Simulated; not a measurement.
# S8Pr4Zn2, a composed functional: a self-consistent calculation at fixed positions

Program: an electronic-structure code (development build), plane waves with its own PAW datasets. The cell is a known structure type with other elements put in, at an estimated volume. It was generated, and needn't be a real material.

## Input

Lengths are in Å, energies in eV and positions fractional. Keys for the starting density, mixing and convergence are left out.

```yaml
crystal:
  lattice:
    - [0.0, 5.444075, 5.444075]
    - [5.444075, 0.0, 5.444075]
    - [5.444075, 5.444075, 0.0]
  atoms:
    - { symbol: S, position: [0.378, 0.378, 0.378] }
    - { symbol: S, position: [0.384, 0.872, 0.872] }
    - { symbol: S, position: [0.378, 0.378, 0.866] }
    - { symbol: S, position: [0.872, 0.384, 0.872] }
    - { symbol: S, position: [0.866, 0.378, 0.378] }
    - { symbol: S, position: [0.872, 0.872, 0.872] }
    - { symbol: S, position: [0.378, 0.866, 0.378] }
    - { symbol: S, position: [0.872, 0.872, 0.384] }
    - { symbol: Pr, position: [0.625, 0.625, 0.625] }
    - { symbol: Pr, position: [0.125, 0.625, 0.625] }
    - { symbol: Pr, position: [0.625, 0.625, 0.125] }
    - { symbol: Pr, position: [0.625, 0.125, 0.625] }
    - { symbol: Zn, position: [0.0, 0.0, 0.0] }
    - { symbol: Zn, position: [0.25, 0.25, 0.25] }
kpoints:
  mp_grid: { grid: [3, 3, 3], shift: [0.0, 0.0, 0.0] }
magnetization:
  spin_polarized: false
scf:
  occupations: { method: methfessel_paxton, width: 0.0104 }
hamiltonian:
  pseudopotentials: { kind: paw }
  xc: { exchange: r2scan, correlation: pbe }
basis:
  ecutwfc: 500
```

## Result

- Free energy: -41707.9291 eV per cell, -2979.1378 eV per atom (its zero depends on the PAW datasets)
- Energy extrapolated to zero smearing: -41707.9294 eV per cell
- Valence electrons: 124
- k-points at the start of the run: 4
- Spin: not polarised

Electrons near each atom are the smooth valence density's integral over a sphere (radii in Å: S 1.32, Pr 1.40, Zn 1.40). The spheres may overlap, only waves up to 11 Å⁻¹ are summed, and the values aren't ionic charges.

| Atom | Electrons |
|---|---|
| S 1 | 5.53 |
| S 2 | 5.53 |
| S 3 | 5.53 |
| S 4 | 5.53 |
| S 5 | 5.53 |
| S 6 | 5.53 |
| S 7 | 5.53 |
| S 8 | 5.53 |
| Pr 9 | 10.54 |
| Pr 10 | 10.54 |
| Pr 11 | 10.54 |
| Pr 12 | 10.54 |
| Zn 13 | 11.17 |
| Zn 14 | 11.17 |

Long-wave Fourier components of the smooth valence density, as its integral over the cell times exp(-iG·r), in electrons:

| h k l | d, Å | Re | Im |
|---|---|---|---|
| 0 0 1 | 6.286 | -4.64 | 4.64 |
| 0 1 0 | 6.286 | -4.64 | 4.64 |
| 1 0 0 | 6.286 | -4.64 | 4.64 |
| 1 1 1 | 6.286 | -4.64 | -4.64 |
| 0 1 -1 | 3.849 | 18.8 | 0.00 |
| 1 0 -1 | 3.849 | 18.8 | 0.00 |
| 1 1 2 | 3.849 | 18.8 | 0.00 |
| 1 2 1 | 3.849 | 18.8 | 0.00 |
| 1 -1 0 | 3.849 | 18.8 | 0.00 |
| 2 1 1 | 3.849 | 18.8 | 0.00 |
| 0 1 2 | 3.283 | 17.4 | 17.4 |
| 0 2 1 | 3.283 | 17.4 | 17.4 |
| 1 0 2 | 3.283 | 17.4 | 17.4 |
| 1 1 -1 | 3.283 | 17.4 | -17.4 |

This state isn't known to be the ground state.
